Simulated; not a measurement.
# O12Ir4, PBE +U: a self-consistent calculation at fixed positions

Program: an electronic-structure code (development build), plane waves with its own PAW datasets. The cell is a known structure type with other elements put in, then strained and with its atoms displaced. It was generated, and needn't be a real material.

## Input

Lengths are in Å, energies in eV and positions fractional. Keys for the starting density, mixing and convergence are left out.

```yaml
crystal:
  lattice:
    - [-3.176111, 3.26987, 3.140364]
    - [3.280356, -3.377174, 3.351913]
    - [3.342442, 3.543505, -3.247668]
  atoms:
    - { symbol: O, position: [0.513753, 0.169015, 0.351831] }
    - { symbol: O, position: [0.827975, 0.167679, 0.669072] }
    - { symbol: O, position: [0.500047, 0.854952, 0.654411] }
    - { symbol: O, position: [0.193282, 0.855616, 0.359802] }
    - { symbol: O, position: [0.345741, 0.489892, 0.156612] }
    - { symbol: O, position: [0.658111, 0.810372, 0.152237] }
    - { symbol: O, position: [0.647467, 0.483697, 0.845994] }
    - { symbol: O, position: [0.340286, 0.189832, 0.846823] }
    - { symbol: O, position: [0.180868, 0.356251, 0.521714] }
    - { symbol: O, position: [0.147061, 0.654026, 0.809874] }
    - { symbol: O, position: [0.843745, 0.658427, 0.496364] }
    - { symbol: O, position: [0.844224, 0.358596, 0.184701] }
    - { symbol: Ir, position: [0.514409, 0.51434, 0.508671] }
    - { symbol: Ir, position: [0.987414, 0.995731, 0.498513] }
    - { symbol: Ir, position: [0.47946, 0.995477, 0.997584] }
    - { symbol: Ir, position: [0.000313, 0.508826, 0.008442] }
kpoints:
  mp_grid: { grid: [4, 4, 4], shift: [0.5, 0.0, 0.5] }
magnetization:
  spin_polarized: false
scf:
  occupations: { method: fermi_dirac }
  lower_state_search: "off"
hamiltonian:
  pseudopotentials: { kind: paw }
  xc: pbe
  hubbard:
    projectors: all-electron-ortho-atomic
    sites: [{ species: Ir, l: d, u_eff: 3.89 }]
basis:
  ecutwfc: 420
```

## Result

- Free energy: -54506.1128 eV per cell, -3406.6321 eV per atom (its zero depends on the PAW datasets)
- Energy extrapolated to zero smearing: -54505.9178 eV per cell
- Valence electrons: 140
- k-points at the start of the run: 32
- Spin: not polarised

Electrons near each atom are the smooth valence density's integral over a sphere (radii in Å: O 0.95, Ir 1.40). The spheres may overlap, only waves up to 11 Å⁻¹ are summed, and the values aren't ionic charges.

| Atom | Electrons |
|---|---|
| O 1 | 5.76 |
| O 2 | 5.82 |
| O 3 | 5.71 |
| O 4 | 5.76 |
| O 5 | 5.68 |
| O 6 | 5.68 |
| O 7 | 5.71 |
| O 8 | 5.69 |
| O 9 | 5.81 |
| O 10 | 5.81 |
| O 11 | 5.91 |
| O 12 | 5.79 |
| Ir 13 | 17.69 |
| Ir 14 | 17.71 |
| Ir 15 | 17.28 |
| Ir 16 | 17.61 |

Eigenvalues of the Hubbard occupation matrices (for one spin):

- Ir 13 5d: 0.48 0.48 0.76 0.82 0.90
- Ir 14 5d: 0.48 0.48 0.77 0.82 0.89
- Ir 15 5d: 0.47 0.47 0.82 0.85 0.88
- Ir 16 5d: 0.48 0.48 0.77 0.86 0.87

Long-wave Fourier components of the smooth valence density, as its integral over the cell times exp(-iG·r), in electrons:

| h k l | d, Å | Re | Im |
|---|---|---|---|
| 0 0 1 | 4.867 | -6.61 | 1.36 |
| 0 1 -1 | 4.776 | -7.81 | -1.64 |
| 0 1 0 | 4.710 | -7.33 | 1.42 |
| 1 -1 0 | 4.628 | -5.72 | -2.71 |
| 1 0 0 | 4.619 | -6.69 | 0.28 |
| 1 0 -1 | 4.557 | -6.98 | -2.02 |
| 1 -1 1 | 3.402 | -39.7 | -1.54 |
| 1 -1 -1 | 3.307 | -36.9 | -1.81 |
| 1 1 -1 | 3.244 | -37.4 | -1.83 |
| 0 1 -2 | 2.805 | -4.24 | -0.30 |
| 1 0 1 | 2.773 | -3.55 | -2.19 |
| 0 1 1 | 2.765 | -4.45 | -0.62 |
| 1 -2 1 | 2.743 | -4.56 | -0.57 |
| 1 0 -2 | 2.733 | -5.25 | 0.03 |

This state isn't known to be the ground state.
